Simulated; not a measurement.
# MnO3Ba, a composed functional: a self-consistent calculation at fixed positions

Program: an electronic-structure code (development build), plane waves with its own PAW datasets. The cell is a known structure type with other elements put in, at an estimated volume. It was generated, and needn't be a real material.

## Input

Lengths are in Å, energies in eV and positions fractional. Keys for the starting density, mixing and convergence are left out.

```yaml
crystal:
  lattice:
    - [4.030232, 0.0, 0.0]
    - [0.0, 4.030232, 0.0]
    - [0.0, 0.0, 4.030232]
  atoms:
    - { symbol: Mn, position: [0.5, 0.5, 0.5], spin: 4.5 }
    - { symbol: O, position: [0.5, 0.5, 0.0] }
    - { symbol: O, position: [0.0, 0.5, 0.5] }
    - { symbol: O, position: [0.5, 0.0, 0.5] }
    - { symbol: Ba, position: [0.0, 0.0, 0.0] }
kpoints:
  mp_grid: { grid: [5, 5, 5], shift: [0, 0, 0] }
magnetization:
  spin_polarized: true
scf:
  occupations: { method: gaussian, width: 0.0165 }
hamiltonian:
  pseudopotentials: { kind: paw }
  xc:
    exchange: pbe
    correlation: pbe
    exx: { coeff: 0.245, omega: 0.226 }
basis:
  ecutwfc: 420
```

## Result

- Free energy: -11556.6156 eV per cell, -2311.3231 eV per atom (its zero depends on the PAW datasets)
- Energy extrapolated to zero smearing: -11556.6155 eV per cell
- Valence electrons: 43
- k-points at the start of the run: 10
- Spin: collinear
- Total spin moment of the cell: about 3.0 μB

Electrons near each atom are the smooth valence density's integral over a sphere (radii in Å: Mn 1.40, O 0.95, Ba 1.40). The spheres may overlap, only waves up to 11 Å⁻¹ are summed, and the values aren't ionic charges. The spin moments are the program's own, from other spheres that don't overlap.

| Atom | Electrons | Spin moment, μB |
|---|---|---|
| Mn 1 | 14.70 | 3.05 |
| O 2 | 5.65 | -0.12 |
| O 3 | 5.65 | -0.12 |
| O 4 | 5.65 | -0.12 |
| Ba 5 | 7.40 | 0.00 |

Long-wave Fourier components of the smooth valence density, as the integral over the cell of the density times exp(-iG·r), in electrons:

| h k l | d, Å | Re | Im |
|---|---|---|---|
| 0 0 1 | 4.030 | -11.5 | 0.00 |
| 0 1 0 | 4.030 | -11.5 | 0.00 |
| 1 0 0 | 4.030 | -11.5 | 0.00 |
| 0 1 1 | 2.850 | 8.52 | 0.00 |
| 0 1 -1 | 2.850 | 8.52 | 0.00 |
| 1 0 1 | 2.850 | 8.52 | 0.00 |
| 1 0 -1 | 2.850 | 8.52 | 0.00 |
| 1 1 0 | 2.850 | 8.52 | 0.00 |
| 1 -1 0 | 2.850 | 8.52 | 0.00 |
| 1 1 1 | 2.327 | 4.24 | 0.00 |
| 1 1 -1 | 2.327 | 4.24 | 0.00 |
| 1 -1 1 | 2.327 | 4.24 | 0.00 |
| 1 -1 -1 | 2.327 | 4.24 | 0.00 |
| 0 0 2 | 2.015 | 17.6 | 0.00 |

This state isn't known to be the ground state.
